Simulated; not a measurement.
# KAlS2O8, r2SCAN: a self-consistent calculation at fixed positions

Program: an electronic-structure code (development build), plane waves with its own PAW datasets. The cell matches entry 1011235 of the Crystallography Open Database, at 0.978 times its volume per atom.

## Input

Lengths are in Å, energies in eV and positions fractional. Keys for the starting density, mixing and convergence are left out.

```yaml
crystal:
  lattice:
    - [4.6708055, 0.0, 0.0]
    - [-2.33540275, 4.04504064, 0.0]
    - [0.0, 0.0, 7.90047]
  atoms:
    - { symbol: K, position: [0.0, 0.0, 0.0] }
    - { symbol: Al, position: [0.0, 0.0, 0.5] }
    - { symbol: S, position: [0.3333, 0.6667, 0.222] }
    - { symbol: S, position: [0.6667, 0.3333, 0.778] }
    - { symbol: O, position: [0.3333, 0.6667, 0.016] }
    - { symbol: O, position: [0.6667, 0.3333, 0.984] }
    - { symbol: O, position: [0.328, 0.344, 0.317] }
    - { symbol: O, position: [0.656, 0.984, 0.317] }
    - { symbol: O, position: [0.016, 0.672, 0.317] }
    - { symbol: O, position: [0.344, 0.328, 0.683] }
    - { symbol: O, position: [0.984, 0.656, 0.683] }
    - { symbol: O, position: [0.672, 0.016, 0.683] }
kpoints:
  mp_grid: { grid: [5, 5, 3], shift: [0.0, 0.0, 0.0] }
magnetization:
  spin_polarized: false
scf:
  occupations: { method: cold, width: 0.0277 }
  lower_state_search: "off"
hamiltonian:
  pseudopotentials: { kind: paw }
  xc: r2scan
basis:
  ecutwfc: 500
```

## Result

- Free energy: -8438.0250 eV per cell, -703.1688 eV per atom (its zero depends on the PAW datasets)
- Energy extrapolated to zero smearing: -8438.0250 eV per cell
- Valence electrons: 72
- k-points at the start of the run: 24
- Spin: not polarised

Electrons near each atom are the smooth valence density's integral over a sphere (radii in Å: K 1.40, Al 1.40, S 1.32, O 0.95). The spheres may overlap, only waves up to 11 Å⁻¹ are summed, and the values aren't ionic charges.

| Atom | Electrons |
|---|---|
| K 1 | 7.92 |
| Al 2 | 1.86 |
| S 3 | 7.20 |
| S 4 | 7.20 |
| O 5 | 5.67 |
| O 6 | 5.67 |
| O 7 | 5.70 |
| O 8 | 5.70 |
| O 9 | 5.70 |
| O 10 | 5.70 |
| O 11 | 5.70 |
| O 12 | 5.70 |

Long-wave Fourier components of the smooth valence density, as its integral over the cell times exp(-iG·r), in electrons:

| h k l | d, Å | Re | Im |
|---|---|---|---|
| 0 0 1 | 7.901 | 4.98 | 0.00 |
| 1 0 0 | 4.045 | -1.61 | 0.00 |
| 0 1 0 | 4.045 | -1.61 | 0.00 |
| 1 -1 0 | 4.045 | -1.62 | 0.00 |
| 0 0 2 | 3.950 | -9.60 | 0.00 |
| 1 0 1 | 3.600 | -7.02 | 0.00 |
| 1 0 -1 | 3.600 | 7.13 | 0.00 |
| 0 1 1 | 3.600 | 7.13 | 0.00 |
| 0 1 -1 | 3.600 | -7.02 | 0.00 |
| 1 -1 1 | 3.600 | 7.12 | 0.00 |
| 1 -1 -1 | 3.600 | -7.02 | 0.00 |
| 1 0 2 | 2.826 | 1.02 | 0.00 |
| 1 0 -2 | 2.826 | 4.40 | 0.00 |
| 0 1 2 | 2.826 | 4.40 | 0.00 |

This state isn't known to be the ground state.
